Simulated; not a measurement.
# ReO6Sr2Zn, PBE: a self-consistent calculation at fixed positions

Program: an electronic-structure code (development build), plane waves with its own PAW datasets. The cell is strained, with displaced atoms. It was generated, and needn't be a real material.

## Input

Lengths are in Å, energies in eV and positions fractional. Keys for the starting density, mixing and convergence are left out.

```yaml
crystal:
  lattice:
    - [0.000244, 5.414836, -0.000469]
    - [5.419827, 0.000244, -0.00217]
    - [2.711592, 2.707877, -3.88666]
  atoms:
    - { symbol: Re, position: [0.518076, 0.481146, 0.016576] }
    - { symbol: O, position: [0.239081, 0.234398, 0.500885] }
    - { symbol: O, position: [0.745805, 0.73614, 0.518962] }
    - { symbol: O, position: [0.230293, 0.281923, 0.022586] }
    - { symbol: O, position: [0.275037, 0.71781, 0.036699] }
    - { symbol: O, position: [0.758648, 0.715329, 0.999282] }
    - { symbol: O, position: [0.722529, 0.239355, 0.96578] }
    - { symbol: Sr, position: [0.762027, 0.242792, 0.506309] }
    - { symbol: Sr, position: [0.259846, 0.760901, 0.506877] }
    - { symbol: Zn, position: [0.005383, 0.001268, 0.997778] }
kpoints:
  mp_grid: { grid: [4, 4, 5], shift: [0.5, 0.5, 0.0] }
magnetization:
  spin_polarized: false
scf:
  occupations: { method: fermi_dirac }
  lower_state_search: "off"
hamiltonian:
  pseudopotentials: { kind: paw }
  xc: pbe
basis:
  ecutwfc: 420
```

## Result

- Free energy: -24684.9360 eV per cell, -2468.4936 eV per atom (its zero depends on the PAW datasets)
- Energy extrapolated to zero smearing: -24684.8576 eV per cell
- Valence electrons: 83
- k-points at the start of the run: 40
- Spin: not polarised

Electrons near each atom are the smooth valence density's integral over a sphere (radii in Å: Re 1.40, O 0.95, Sr 1.40, Zn 1.40). The spheres may overlap, only waves up to 11 Å⁻¹ are summed, and the values aren't ionic charges.

| Atom | Electrons |
|---|---|
| Re 1 | 15.79 |
| O 2 | 5.82 |
| O 3 | 5.78 |
| O 4 | 5.82 |
| O 5 | 5.83 |
| O 6 | 5.90 |
| O 7 | 5.92 |
| Sr 8 | 8.13 |
| Sr 9 | 8.10 |
| Zn 10 | 12.03 |

Long-wave Fourier components of the smooth valence density, as its integral over the cell times exp(-iG·r), in electrons:

| h k l | d, Å | Re | Im |
|---|---|---|---|
| 0 1 1 | 4.447 | -3.75 | 0.30 |
| 0 1 0 | 4.444 | -2.99 | -1.47 |
| 1 0 1 | 4.443 | -5.48 | 1.99 |
| 1 0 0 | 4.442 | -1.35 | 0.82 |
| 0 0 1 | 3.885 | 17.2 | -0.56 |
| 1 1 1 | 3.831 | 17.1 | 2.55 |
| 1 -1 0 | 3.830 | 17.2 | -0.78 |
| 1 1 2 | 2.729 | 13.8 | -1.38 |
| 1 -1 -1 | 2.728 | 14.4 | 0.24 |
| 1 -1 1 | 2.727 | 15.2 | -1.70 |
| 1 1 0 | 2.727 | 14.9 | -1.34 |
| 0 2 1 | 2.710 | 16.0 | -0.33 |
| 2 0 1 | 2.707 | 15.6 | -4.03 |
| 0 1 2 | 2.338 | 2.78 | 1.27 |

This state isn't known to be the ground state.
